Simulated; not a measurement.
# Co2IrMn, a composed functional: a self-consistent calculation at fixed positions

Program: an electronic-structure code (development build), plane waves with its own PAW datasets. The cell is a known structure type with other elements put in, then strained and with its atoms displaced. It was generated, and needn't be a real material.

## Input

Lengths are in Å, energies in eV and positions fractional. Keys for the starting density, mixing and convergence are left out.

```yaml
crystal:
  lattice:
    - [-0.027942, 2.956212, 2.948489]
    - [2.89384, 0.022138, 2.898409]
    - [2.933049, 2.945341, -0.017072]
  atoms:
    - { symbol: Co, position: [0.702759, 0.753776, 0.830105] }
    - { symbol: Co, position: [0.249931, 0.201134, 0.300811] }
    - { symbol: Ir, position: [0.534206, 0.508605, 0.442751] }
    - { symbol: Mn, position: [0.957404, 0.036657, 0.98514] }
kpoints:
  mp_grid: { grid: [5, 5, 5], shift: [0.0, 0.0, 0.0] }
magnetization:
  spin_polarized: false
scf:
  occupations: { method: fermi_dirac }
  lower_state_search: "off"
hamiltonian:
  pseudopotentials: { kind: paw }
  xc: { exchange: r2scan, correlation: pbe }
basis:
  ecutwfc: 500
```

## Result

- Free energy: -26108.4634 eV per cell, -6527.1159 eV per atom (its zero depends on the PAW datasets)
- Energy extrapolated to zero smearing: -26108.3308 eV per cell
- Valence electrons: 66
- k-points at the start of the run: 63
- Spin: not polarised

Electrons near each atom are the smooth valence density's integral over a sphere (radii in Å: Co 1.39, Ir 1.40, Mn 1.40). The spheres may overlap, only waves up to 11 Å⁻¹ are summed, and the values aren't ionic charges.

| Atom | Electrons |
|---|---|
| Co 1 | 17.38 |
| Co 2 | 17.11 |
| Ir 3 | 16.30 |
| Mn 4 | 14.68 |

Long-wave Fourier components of the smooth valence density, as its integral over the cell times exp(-iG·r), in electrons:

| h k l | d, Å | Re | Im |
|---|---|---|---|
| 1 0 0 | 3.421 | -4.02 | 4.78 |
| 0 0 1 | 3.404 | 2.98 | -3.86 |
| 1 1 1 | 3.378 | -2.86 | 0.82 |
| 0 1 0 | 3.344 | 4.18 | -1.34 |
| 1 0 1 | 2.940 | -4.85 | 11.6 |
| 1 1 0 | 2.931 | -4.30 | -9.40 |
| 0 1 1 | 2.927 | -3.85 | 7.99 |
| 1 0 -1 | 2.095 | 29.1 | 8.28 |
| 2 1 1 | 2.087 | 32.9 | 2.80 |
| 1 1 2 | 2.078 | 29.6 | -5.47 |
| 1 -1 0 | 2.070 | 31.4 | 2.84 |
| 0 1 -1 | 2.064 | 29.4 | 5.43 |
| 1 2 1 | 2.048 | 32.2 | -0.16 |
| 2 1 0 | 1.784 | 4.31 | 5.05 |

This state isn't known to be the ground state.
